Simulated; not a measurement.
# RbO8S2Sr, PBE: a self-consistent calculation at fixed positions

Program: an electronic-structure code (development build), plane waves with its own PAW datasets. The cell is a known structure type with other elements put in, at an estimated volume. It was generated, and needn't be a real material.

## Input

Lengths are in Å, energies in eV and positions fractional. Keys for the starting density, mixing and convergence are left out.

```yaml
crystal:
  lattice:
    - [4.291637, 0.0, 0.0]
    - [1.429033, 4.833611, 0.0]
    - [0.245193, 2.142313, 8.744612]
  atoms:
    - { symbol: Rb, position: [0.0, 0.5, 0.0] }
    - { symbol: O, position: [0.3162, 0.9632, 0.8587] }
    - { symbol: O, position: [0.6838, 0.0368, 0.1413] }
    - { symbol: O, position: [0.2174, 0.2384, 0.5861] }
    - { symbol: O, position: [0.7826, 0.7616, 0.4139] }
    - { symbol: O, position: [0.5269, 0.3747, 0.7554] }
    - { symbol: O, position: [0.4731, 0.6253, 0.2446] }
    - { symbol: S, position: [0.45, 0.1259, 0.7308] }
    - { symbol: S, position: [0.55, 0.8741, 0.2692] }
    - { symbol: O, position: [0.2464, 0.0916, 0.3104] }
    - { symbol: O, position: [0.7536, 0.9084, 0.6896] }
    - { symbol: Sr, position: [0.0, 0.0, 0.5] }
kpoints:
  mp_grid: { grid: [5, 4, 2], shift: [0.0, 0.5, 0.0] }
magnetization:
  spin_polarized: false
scf:
  occupations: { method: fermi_dirac, width: 0.0411 }
  lower_state_search: "off"
hamiltonian:
  pseudopotentials: { kind: paw }
  xc: pbe
basis:
  ecutwfc: 420
```

## Result

- Free energy: -13151.3263 eV per cell, -1095.9439 eV per atom (its zero depends on the PAW datasets)
- Energy extrapolated to zero smearing: -13151.2897 eV per cell
- Valence electrons: 79
- k-points at the start of the run: 20
- Spin: not polarised

Electrons near each atom are the smooth valence density's integral over a sphere (radii in Å: Rb 1.40, O 0.95, S 1.32, Sr 1.40). The spheres may overlap, only waves up to 11 Å⁻¹ are summed, and the values aren't ionic charges.

| Atom | Electrons |
|---|---|
| Rb 1 | 7.45 |
| O 2 | 5.92 |
| O 3 | 5.92 |
| O 4 | 5.90 |
| O 5 | 5.90 |
| O 6 | 5.91 |
| O 7 | 5.91 |
| S 8 | 9.82 |
| S 9 | 9.82 |
| O 10 | 5.92 |
| O 11 | 5.92 |
| Sr 12 | 8.98 |

Long-wave Fourier components of the smooth valence density, as its integral over the cell times exp(-iG·r), in electrons:

| h k l | d, Å | Re | Im |
|---|---|---|---|
| 0 0 1 | 8.745 | -8.67 | 0.00 |
| 0 1 0 | 4.695 | 18.8 | 0.00 |
| 0 1 1 | 4.620 | -0.21 | 0.00 |
| 0 0 2 | 4.372 | -9.91 | 0.00 |
| 1 0 0 | 4.112 | -6.47 | 0.00 |
| 1 0 -1 | 3.784 | -7.67 | 0.00 |
| 0 1 -1 | 3.779 | -19.4 | 0.00 |
| 0 1 2 | 3.664 | -12.0 | 0.00 |
| 1 0 1 | 3.662 | -1.73 | 0.00 |
| 1 1 0 | 3.652 | -13.3 | 0.00 |
| 1 1 1 | 3.562 | -8.04 | 0.00 |
| 1 1 -1 | 3.206 | 6.26 | 0.00 |
| 1 0 -2 | 3.061 | 17.5 | 0.00 |
| 1 1 2 | 3.031 | 8.59 | 0.00 |

This state isn't known to be the ground state.
